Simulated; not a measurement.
# Pd2Nb4, r2SCAN: a self-consistent calculation at fixed positions

Program: an electronic-structure code (development build), plane waves with its own PAW datasets. The cell is a known structure type with other elements put in, at an estimated volume. It was generated, and needn't be a real material.

## Input

Lengths are in Å, energies in eV and positions fractional. Keys for the starting density, mixing and convergence are left out.

```yaml
crystal:
  lattice:
    - [0.0, 3.431684, 0.0]
    - [5.437659, -1.715842, 0.0]
    - [0.892271, 0.0, -4.59537]
  atoms:
    - { symbol: Pd, position: [0.23124, 0.46248, 0.6517] }
    - { symbol: Pd, position: [0.76876, 0.53752, 0.3483] }
    - { symbol: Nb, position: [0.41717, 0.83434, 0.3019] }
    - { symbol: Nb, position: [0.58283, 0.16566, 0.6981] }
    - { symbol: Nb, position: [0.15928, 0.31856, 0.17996] }
    - { symbol: Nb, position: [0.84072, 0.68144, 0.82004] }
kpoints:
  mp_grid: { grid: [6, 4, 4], shift: [0.0, 0.5, 0.0] }
magnetization:
  spin_polarized: false
scf:
  occupations: { method: fermi_dirac, width: 0.0685 }
  lower_state_search: "off"
hamiltonian:
  pseudopotentials: { kind: paw }
  xc: r2scan
basis:
  ecutwfc: 500
```

## Result

- Free energy: -32213.0652 eV per cell, -5368.8442 eV per atom (its zero depends on the PAW datasets)
- Energy extrapolated to zero smearing: -32213.0263 eV per cell
- Valence electrons: 88
- k-points at the start of the run: 48
- Spin: not polarised

Electrons near each atom are the smooth valence density's integral over a sphere (radii in Å: Pd 1.40, Nb 1.40). The spheres may overlap, only waves up to 11 Å⁻¹ are summed, and the values aren't ionic charges.

| Atom | Electrons |
|---|---|
| Pd 1 | 19.43 |
| Pd 2 | 19.43 |
| Nb 3 | 12.02 |
| Nb 4 | 12.02 |
| Nb 5 | 12.13 |
| Nb 6 | 12.13 |

Long-wave Fourier components of the smooth valence density, as its integral over the cell times exp(-iG·r), in electrons:

| h k l | d, Å | Re | Im |
|---|---|---|---|
| 0 1 0 | 5.338 | -28.3 | 0.00 |
| 0 0 1 | 4.595 | -15.0 | 0.00 |
| 0 1 1 | 3.866 | 14.6 | 0.00 |
| 1 0 0 | 3.267 | -2.03 | 0.00 |
| 1 -1 0 | 3.267 | -2.03 | 0.00 |
| 0 1 -1 | 3.195 | 4.14 | 0.00 |
| 1 0 1 | 2.739 | 7.05 | 0.00 |
| 1 -1 -1 | 2.739 | 7.05 | 0.00 |
| 0 2 0 | 2.669 | 5.18 | 0.00 |
| 1 0 -1 | 2.592 | 1.95 | 0.00 |
| 1 -1 1 | 2.592 | 1.95 | 0.00 |
| 0 2 1 | 2.527 | -2.22 | 0.00 |
| 1 1 0 | 2.470 | -17.3 | 0.00 |
| 1 -2 0 | 2.470 | -17.3 | 0.00 |

This state isn't known to be the ground state.
